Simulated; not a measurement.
# Se2Ti2, a composed functional: a self-consistent calculation at fixed positions

Program: an electronic-structure code (development build), plane waves with its own PAW datasets. The cell is a known structure type with other elements put in, at an estimated volume. It was generated, and needn't be a real material.

## Input

Lengths are in Å, energies in eV and positions fractional. Keys for the starting density, mixing and convergence are left out.

```yaml
crystal:
  lattice:
    - [1.843381, 3.192827, 0.0]
    - [-1.843381, 3.192827, 0.0]
    - [0.0, 0.0, 5.585697]
  atoms:
    - { symbol: Se, position: [0.3333, 0.3334, 0.25] }
    - { symbol: Se, position: [0.6666, 0.6667, 0.75] }
    - { symbol: Ti, position: [0.0, 0.0, 0.0], spin: 1.0 }
    - { symbol: Ti, position: [0.0, 0.0, 0.5], spin: 1.0 }
kpoints:
  mp_grid: { grid: [6, 6, 3], shift: [0, 0, 0] }
magnetization:
  spin_polarized: true
scf:
  occupations: { method: fermi_dirac, width: 0.0402 }
hamiltonian:
  pseudopotentials: { kind: paw }
  xc: { exchange: pbe, correlation: pbe, exx: { coeff: 0.357 } }
basis:
  ecutwfc: 420
```

## Result

- Free energy: -15945.4180 eV per cell, -3986.3545 eV per atom (its zero depends on the PAW datasets)
- Energy extrapolated to zero smearing: -15945.4180 eV per cell
- Valence electrons: 56
- k-points at the start of the run: 26
- Spin: collinear
- Total spin moment of the cell: about 0.0 μB

Electrons near each atom are the smooth valence density's integral over a sphere (radii in Å: Se 1.40, Ti 1.40). The spheres may overlap, only waves up to 11 Å⁻¹ are summed, and the values aren't ionic charges. The spin moments are the program's own, from other spheres that don't overlap.

| Atom | Electrons | Spin moment, μB |
|---|---|---|
| Se 1 | 15.50 | 0.00 |
| Se 2 | 15.50 | 0.00 |
| Ti 3 | 11.23 | -1.28 |
| Ti 4 | 11.24 | 1.28 |

Long-wave Fourier components of the smooth valence density, as its integral over the cell times exp(-iG·r), in electrons:

| h k l | d, Å | Re | Im |
|---|---|---|---|
| 0 1 0 | 3.193 | 4.07 | 0.00 |
| 1 0 0 | 3.193 | 4.07 | 0.00 |
| 1 1 0 | 3.193 | 4.14 | 0.00 |
| 0 0 2 | 2.793 | -7.10 | 0.00 |
| 0 1 1 | 2.772 | -18.0 | 0.01 |
| 0 1 -1 | 2.772 | 18.0 | -0.01 |
| 1 0 1 | 2.772 | -18.0 | -0.01 |
| 1 0 -1 | 2.772 | 18.0 | 0.01 |
| 1 1 1 | 2.772 | 17.9 | 0.00 |
| 1 1 -1 | 2.772 | -17.9 | 0.00 |
| 0 1 2 | 2.102 | 18.4 | 0.00 |
| 0 1 -2 | 2.102 | 18.4 | 0.00 |
| 1 0 2 | 2.102 | 18.4 | 0.00 |
| 1 0 -2 | 2.102 | 18.4 | 0.00 |

This state isn't known to be the ground state.
